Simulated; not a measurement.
# Ho4Ge8Ir4, PBE: a self-consistent calculation at fixed positions

Program: an electronic-structure code (development build), plane waves with its own PAW datasets. The cell matches entry 1526087 of the Crystallography Open Database, at 0.980 times its volume per atom.

## Input

Lengths are in Å, energies in eV and positions fractional. Keys for the starting density, mixing and convergence are left out.

```yaml
crystal:
  lattice:
    - [0.0, 0.0, 8.753204]
    - [4.211709, 0.0, 0.0]
    - [2.105855, 7.931225, -4.376602]
  atoms:
    - { symbol: Ho, position: [0.2543, 0.0, 0.0] }
    - { symbol: Ho, position: [0.7457, 0.0, 0.0] }
    - { symbol: Ge, position: [0.0866, 0.4134, 0.1732] }
    - { symbol: Ge, position: [0.9134, 0.5866, 0.8268] }
    - { symbol: Ge, position: [0.5768, 0.4232, 0.1536] }
    - { symbol: Ge, position: [0.4232, 0.5768, 0.8464] }
    - { symbol: Ho, position: [0.7176, 0.7824, 0.4352] }
    - { symbol: Ho, position: [0.2824, 0.2176, 0.5648] }
    - { symbol: Ge, position: [0.6371, 0.2059, 0.5882] }
    - { symbol: Ge, position: [0.0489, 0.7941, 0.4118] }
    - { symbol: Ge, position: [0.3629, 0.7941, 0.4118] }
    - { symbol: Ge, position: [0.9511, 0.2059, 0.5882] }
    - { symbol: Ir, position: [0.3761, 0.3554, 0.2892] }
    - { symbol: Ir, position: [0.0869, 0.6446, 0.7108] }
    - { symbol: Ir, position: [0.6239, 0.6446, 0.7108] }
    - { symbol: Ir, position: [0.9131, 0.3554, 0.2892] }
kpoints:
  mp_grid: { grid: [3, 5, 3], shift: [0.0, 0.5, 0.5] }
magnetization:
  spin_polarized: false
scf:
  occupations: { method: fermi_dirac }
  lower_state_search: "off"
hamiltonian:
  pseudopotentials: { kind: paw }
  xc: pbe
basis:
  ecutwfc: 420
```

## Result

- Free energy: -127378.2700 eV per cell, -7961.1419 eV per atom (its zero depends on the PAW datasets)
- Energy extrapolated to zero smearing: -127376.8931 eV per cell
- Valence electrons: 264
- k-points at the start of the run: 16
- Spin: not polarised

Electrons near each atom are the smooth valence density's integral over a sphere (radii in Å: Ho 1.40, Ge 1.40, Ir 1.40). The spheres may overlap, only waves up to 11 Å⁻¹ are summed, and the values aren't ionic charges.

| Atom | Electrons |
|---|---|
| Ho 1 | 18.86 |
| Ho 2 | 18.86 |
| Ge 3 | 13.61 |
| Ge 4 | 13.61 |
| Ge 5 | 13.15 |
| Ge 6 | 13.15 |
| Ho 7 | 19.17 |
| Ho 8 | 19.17 |
| Ge 9 | 13.47 |
| Ge 10 | 13.47 |
| Ge 11 | 13.47 |
| Ge 12 | 13.47 |
| Ir 13 | 16.44 |
| Ir 14 | 16.44 |
| Ir 15 | 16.44 |
| Ir 16 | 16.44 |

Long-wave Fourier components of the smooth valence density, as its integral over the cell times exp(-iG·r), in electrons:

| h k l | d, Å | Re | Im |
|---|---|---|---|
| 0 0 1 | 7.931 | -29.7 | 0.00 |
| 1 0 0 | 7.664 | 2.62 | 0.00 |
| 1 0 -1 | 7.664 | 2.62 | 0.00 |
| 1 0 1 | 4.526 | -10.5 | 0.00 |
| 1 0 -2 | 4.526 | -10.5 | 0.00 |
| 2 0 -1 | 4.377 | -22.9 | 0.00 |
| 0 1 0 | 4.071 | -19.2 | 0.00 |
| 0 1 1 | 4.071 | -19.2 | 0.00 |
| 0 0 2 | 3.966 | 9.34 | 0.00 |
| 2 0 0 | 3.832 | -11.6 | 0.00 |
| 2 0 -2 | 3.832 | -11.6 | 0.00 |
| 1 -1 -1 | 3.795 | -13.7 | 0.00 |
| 1 1 0 | 3.795 | -13.7 | 0.00 |
| 1 -1 0 | 3.424 | 10.3 | 0.00 |

This state isn't known to be the ground state.
